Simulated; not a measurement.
# Ge2Mn6, PBE: a self-consistent calculation at fixed positions

Program: an electronic-structure code (development build), plane waves with its own PAW datasets. The cell is strained, with displaced atoms. It was generated, and needn't be a real material.

## Input

Lengths are in Å, energies in eV and positions fractional. Keys for the starting density, mixing and convergence are left out.

```yaml
crystal:
  lattice:
    - [3.92098, -0.000443, -3.911247]
    - [-0.002333, 3.913227, -0.00189]
    - [3.918819, -0.004223, 3.909086]
  atoms:
    - { symbol: Ge, position: [0.038473, 0.994223, 0.029045] }
    - { symbol: Ge, position: [0.53552, 0.912713, 0.544006] }
    - { symbol: Mn, position: [0.240826, 0.433311, 0.737995] }
    - { symbol: Mn, position: [0.714568, 0.459242, 0.212932] }
    - { symbol: Mn, position: [0.000223, 0.040658, 0.536692] }
    - { symbol: Mn, position: [0.488763, 0.989295, 0.977133] }
    - { symbol: Mn, position: [0.24615, 0.483121, 0.223236] }
    - { symbol: Mn, position: [0.724581, 0.510559, 0.758417] }
kpoints:
  mp_grid: { grid: [3, 5, 3], shift: [0.0, 0.5, 0.0] }
magnetization:
  spin_polarized: false
scf:
  occupations: { method: fermi_dirac }
  lower_state_search: "off"
hamiltonian:
  pseudopotentials: { kind: paw }
  xc: pbe
basis:
  ecutwfc: 420
```

## Result

- Free energy: -31977.9686 eV per cell, -3997.2461 eV per atom (its zero depends on the PAW datasets)
- Energy extrapolated to zero smearing: -31977.6259 eV per cell
- Valence electrons: 118
- k-points at the start of the run: 23
- Spin: not polarised

Electrons near each atom are the smooth valence density's integral over a sphere (radii in Å: Ge 1.40, Mn 1.40). The spheres may overlap, only waves up to 11 Å⁻¹ are summed, and the values aren't ionic charges.

| Atom | Electrons |
|---|---|
| Ge 1 | 13.06 |
| Ge 2 | 13.16 |
| Mn 3 | 14.51 |
| Mn 4 | 14.34 |
| Mn 5 | 14.39 |
| Mn 6 | 14.62 |
| Mn 7 | 14.44 |
| Mn 8 | 14.61 |

Long-wave Fourier components of the smooth valence density, as the integral over the cell of the density times exp(-iG·r), in electrons:

| h k l | d, Å | Re | Im |
|---|---|---|---|
| 1 0 0 | 5.538 | -4.01 | -1.65 |
| 0 0 1 | 5.535 | 5.50 | 6.58 |
| 1 0 1 | 3.920 | -4.73 | -6.37 |
| 0 1 0 | 3.913 | -2.44 | -4.46 |
| 1 0 -1 | 3.910 | -1.97 | -0.77 |
| 0 1 -1 | 3.198 | -0.96 | -6.36 |
| 1 -1 0 | 3.196 | 8.93 | 6.49 |
| 1 1 0 | 3.196 | -0.37 | -9.56 |
| 0 1 1 | 3.193 | -2.89 | 2.85 |
| 1 -1 1 | 2.771 | -6.34 | -10.4 |
| 2 0 0 | 2.769 | -1.75 | -15.9 |
| 1 1 1 | 2.768 | 3.08 | -9.49 |
| 0 0 2 | 2.768 | -2.91 | -17.9 |
| 1 1 -1 | 2.767 | -3.87 | 10.6 |

This state isn't known to be the ground state. Spin polarisation was switched off, and a magnetic state may lie much lower.
